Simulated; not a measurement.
# Bi2Ru6Fe, PBE: a self-consistent calculation at fixed positions

Program: an electronic-structure code (development build), plane waves with its own PAW datasets. The cell is a known structure type with other elements put in, at an estimated volume. It was generated, and needn't be a real material.

## Input

Lengths are in Å, energies in eV and positions fractional. Keys for the starting density, mixing and convergence are left out.

```yaml
crystal:
  lattice:
    - [7.20949, 0.0, 0.0]
    - [-3.604745, 6.243602, 0.0]
    - [0.0, 0.0, 3.656472]
  atoms:
    - { symbol: Bi, position: [0.6667, 0.3333, 0.5] }
    - { symbol: Bi, position: [0.3333, 0.6667, 0.5] }
    - { symbol: Ru, position: [0.76246, 0.0, 0.5] }
    - { symbol: Ru, position: [0.23754, 0.23754, 0.5] }
    - { symbol: Ru, position: [0.0, 0.76246, 0.5] }
    - { symbol: Ru, position: [0.40148, 0.0, 0.0] }
    - { symbol: Ru, position: [0.59852, 0.59852, 0.0] }
    - { symbol: Ru, position: [0.0, 0.40148, 0.0] }
    - { symbol: Fe, position: [0.0, 0.0, 0.0] }
kpoints:
  mp_grid: { grid: [3, 3, 5], shift: [0.0, 0.0, 0.0] }
magnetization:
  spin_polarized: false
scf:
  occupations: { method: fermi_dirac, width: 0.0735 }
  lower_state_search: "off"
hamiltonian:
  pseudopotentials: { kind: paw }
  xc: pbe
basis:
  ecutwfc: 420
```

## Result

- Free energy: -64538.2423 eV per cell, -7170.9158 eV per atom (its zero depends on the PAW datasets)
- Energy extrapolated to zero smearing: -64538.0935 eV per cell
- Valence electrons: 142
- k-points at the start of the run: 12
- Spin: not polarised

Electrons near each atom are the smooth valence density's integral over a sphere (radii in Å: Bi 1.40, Ru 1.40, Fe 1.40). The spheres may overlap, only waves up to 11 Å⁻¹ are summed, and the values aren't ionic charges.

| Atom | Electrons |
|---|---|
| Bi 1 | 13.02 |
| Bi 2 | 13.02 |
| Ru 3 | 14.92 |
| Ru 4 | 14.92 |
| Ru 5 | 14.92 |
| Ru 6 | 14.87 |
| Ru 7 | 14.86 |
| Ru 8 | 14.87 |
| Fe 9 | 15.90 |

Long-wave Fourier components of the smooth valence density, as its integral over the cell times exp(-iG·r), in electrons:

| h k l | d, Å | Re | Im |
|---|---|---|---|
| 0 1 0 | 6.244 | 9.50 | 0.00 |
| 1 0 0 | 6.244 | 9.50 | 0.00 |
| 1 -1 0 | 6.244 | 9.48 | 0.00 |
| 0 0 1 | 3.656 | -6.15 | 0.00 |
| 1 1 0 | 3.605 | 7.41 | -3.07 |
| 1 -2 0 | 3.605 | 7.41 | -3.07 |
| 2 -1 0 | 3.605 | 7.41 | 3.07 |
| 0 1 1 | 3.155 | 2.03 | 0.00 |
| 0 1 -1 | 3.155 | 2.03 | 0.00 |
| 1 0 1 | 3.155 | 2.03 | 0.00 |
| 1 0 -1 | 3.155 | 2.03 | 0.00 |
| 1 -1 1 | 3.155 | 2.04 | 0.00 |
| 1 -1 -1 | 3.155 | 2.04 | 0.00 |
| 0 2 0 | 3.122 | 10.2 | 0.00 |

This state isn't known to be the ground state.
